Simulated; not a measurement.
# Mn2O2Br2, PBE +U: a self-consistent calculation at fixed positions

Program: an electronic-structure code (development build), plane waves with its own PAW datasets. The cell is a known structure type with other elements put in, then strained and with its atoms displaced. It was generated, and needn't be a real material.

## Input

Lengths are in Å, energies in eV and positions fractional. Keys for the starting density, mixing and convergence are left out.

```yaml
crystal:
  lattice:
    - [3.968066, 0.04072, 0.03605]
    - [0.04072, 3.686721, -0.059306]
    - [0.067861, -0.111638, 7.210207]
  atoms:
    - { symbol: Mn, position: [0.012525, 0.502545, 0.155785], spin: 4.5 }
    - { symbol: Mn, position: [0.470698, 0.979081, 0.834083], spin: -4.5 }
    - { symbol: O, position: [0.020487, 0.973226, 0.997263] }
    - { symbol: O, position: [0.528818, 0.514109, 0.976014] }
    - { symbol: Br, position: [0.008043, 0.520763, 0.64983] }
    - { symbol: Br, position: [0.466952, 0.02448, 0.368104] }
kpoints:
  mp_grid: { grid: [5, 5, 3], shift: [0.0, 0.0, 0.0] }
magnetization:
  spin_polarized: true
scf:
  occupations: { method: methfessel_paxton, width: 0.1801 }
hamiltonian:
  pseudopotentials: { kind: paw }
  xc: pbe
  hubbard: { projectors: atomic, sites: [{ species: Mn, l: d, u_eff: 2.23 }] }
basis:
  ecutwfc: 420
```

## Result

- Free energy: -14496.2378 eV per cell, -2416.0396 eV per atom (its zero depends on the PAW datasets)
- Energy extrapolated to zero smearing: -14496.2379 eV per cell
- Valence electrons: 56
- k-points at the start of the run: 38
- Spin: collinear
- Total spin moment of the cell: about -8.0 μB

Electrons near each atom are the smooth valence density's integral over a sphere (radii in Å: Mn 1.40, O 0.95, Br 1.40). The spheres may overlap, only waves up to 11 Å⁻¹ are summed, and the values aren't ionic charges. The spin moments are the program's own, from other spheres that don't overlap.

| Atom | Electrons | Spin moment, μB |
|---|---|---|
| Mn 1 | 13.71 | -4.00 |
| Mn 2 | 13.90 | -3.80 |
| O 3 | 5.52 | 0.36 |
| O 4 | 5.51 | 0.38 |
| Br 5 | 6.02 | 0.19 |
| Br 6 | 6.01 | 0.13 |

Long-wave Fourier components of the smooth valence density, as its integral over the cell times exp(-iG·r), in electrons:

| h k l | d, Å | Re | Im |
|---|---|---|---|
| 0 0 1 | 7.207 | 18.4 | 1.85 |
| 1 0 0 | 3.967 | 0.28 | -3.91 |
| 0 1 0 | 3.685 | -0.15 | 2.87 |
| 0 0 2 | 3.603 | -1.58 | 1.19 |
| 1 0 1 | 3.503 | 1.54 | -14.2 |
| 1 0 -1 | 3.448 | 0.54 | 12.9 |
| 0 1 -1 | 3.324 | 0.99 | -10.2 |
| 0 1 1 | 3.239 | -2.76 | 14.4 |
| 1 1 0 | 2.729 | -15.2 | -2.76 |
| 1 0 2 | 2.693 | 1.72 | -21.1 |
| 1 -1 0 | 2.671 | -15.3 | -2.43 |
| 1 0 -2 | 2.642 | -0.19 | 23.5 |
| 0 1 -2 | 2.618 | 0.02 | -19.6 |
| 1 1 -1 | 2.562 | -2.45 | -2.58 |

This state isn't known to be the ground state.
